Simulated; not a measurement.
# Gd2Ge4Co2, PBE: a self-consistent calculation at fixed positions

Program: an electronic-structure code (development build), plane waves with its own PAW datasets. The cell is a known structure type with other elements put in, at an estimated volume. It was generated, and needn't be a real material.

## Input

Lengths are in Å, energies in eV and positions fractional. Keys for the starting density, mixing and convergence are left out.

```yaml
crystal:
  lattice:
    - [4.035628, 0.0, 0.0]
    - [2.017814, -8.237525, 0.0]
    - [0.0, 0.0, -3.996626]
  atoms:
    - { symbol: Gd, position: [0.108, 0.784, 0.75] }
    - { symbol: Gd, position: [0.892, 0.216, 0.25] }
    - { symbol: Ge, position: [0.2534, 0.4932, 0.25] }
    - { symbol: Ge, position: [0.7466, 0.5068, 0.75] }
    - { symbol: Ge, position: [0.4581, 0.0838, 0.75] }
    - { symbol: Ge, position: [0.5419, 0.9162, 0.25] }
    - { symbol: Co, position: [0.6801, 0.6398, 0.25] }
    - { symbol: Co, position: [0.3199, 0.3602, 0.75] }
kpoints:
  mp_grid: { grid: [5, 3, 5], shift: [0.0, 0.5, 0.0] }
magnetization:
  spin_polarized: false
scf:
  occupations: { method: fermi_dirac }
  lower_state_search: "off"
hamiltonian:
  pseudopotentials: { kind: paw }
  xc: pbe
basis:
  ecutwfc: 420
```

## Result

- Free energy: -46087.3378 eV per cell, -5760.9172 eV per atom (its zero depends on the PAW datasets)
- Energy extrapolated to zero smearing: -46086.4955 eV per cell
- Valence electrons: 126
- k-points at the start of the run: 24
- Spin: not polarised

Electrons near each atom are the smooth valence density's integral over a sphere (radii in Å: Gd 1.40, Ge 1.40, Co 1.39). The spheres may overlap, only waves up to 11 Å⁻¹ are summed, and the values aren't ionic charges.

| Atom | Electrons |
|---|---|
| Gd 1 | 15.95 |
| Gd 2 | 15.95 |
| Ge 3 | 13.35 |
| Ge 4 | 13.35 |
| Ge 5 | 13.23 |
| Ge 6 | 13.23 |
| Co 7 | 17.23 |
| Co 8 | 17.23 |

Long-wave Fourier components of the smooth valence density, as its integral over the cell times exp(-iG·r), in electrons:

| h k l | d, Å | Re | Im |
|---|---|---|---|
| 0 1 0 | 8.238 | -17.3 | 0.00 |
| 0 2 0 | 4.119 | 4.23 | 0.00 |
| 1 0 0 | 3.920 | -14.0 | 0.00 |
| 1 1 0 | 3.920 | -14.0 | 0.00 |
| 0 1 1 | 3.596 | 7.40 | 0.00 |
| 0 1 -1 | 3.596 | -7.40 | 0.00 |
| 1 2 0 | 3.252 | 2.52 | 0.00 |
| 1 -1 0 | 3.252 | 2.52 | 0.00 |
| 0 2 1 | 2.868 | -14.6 | 0.00 |
| 0 2 -1 | 2.868 | 14.6 | 0.00 |
| 1 0 1 | 2.799 | 20.7 | 0.00 |
| 1 0 -1 | 2.799 | -20.7 | 0.00 |
| 1 1 1 | 2.799 | -20.7 | 0.00 |
| 1 1 -1 | 2.799 | 20.7 | 0.00 |

This state isn't known to be the ground state.
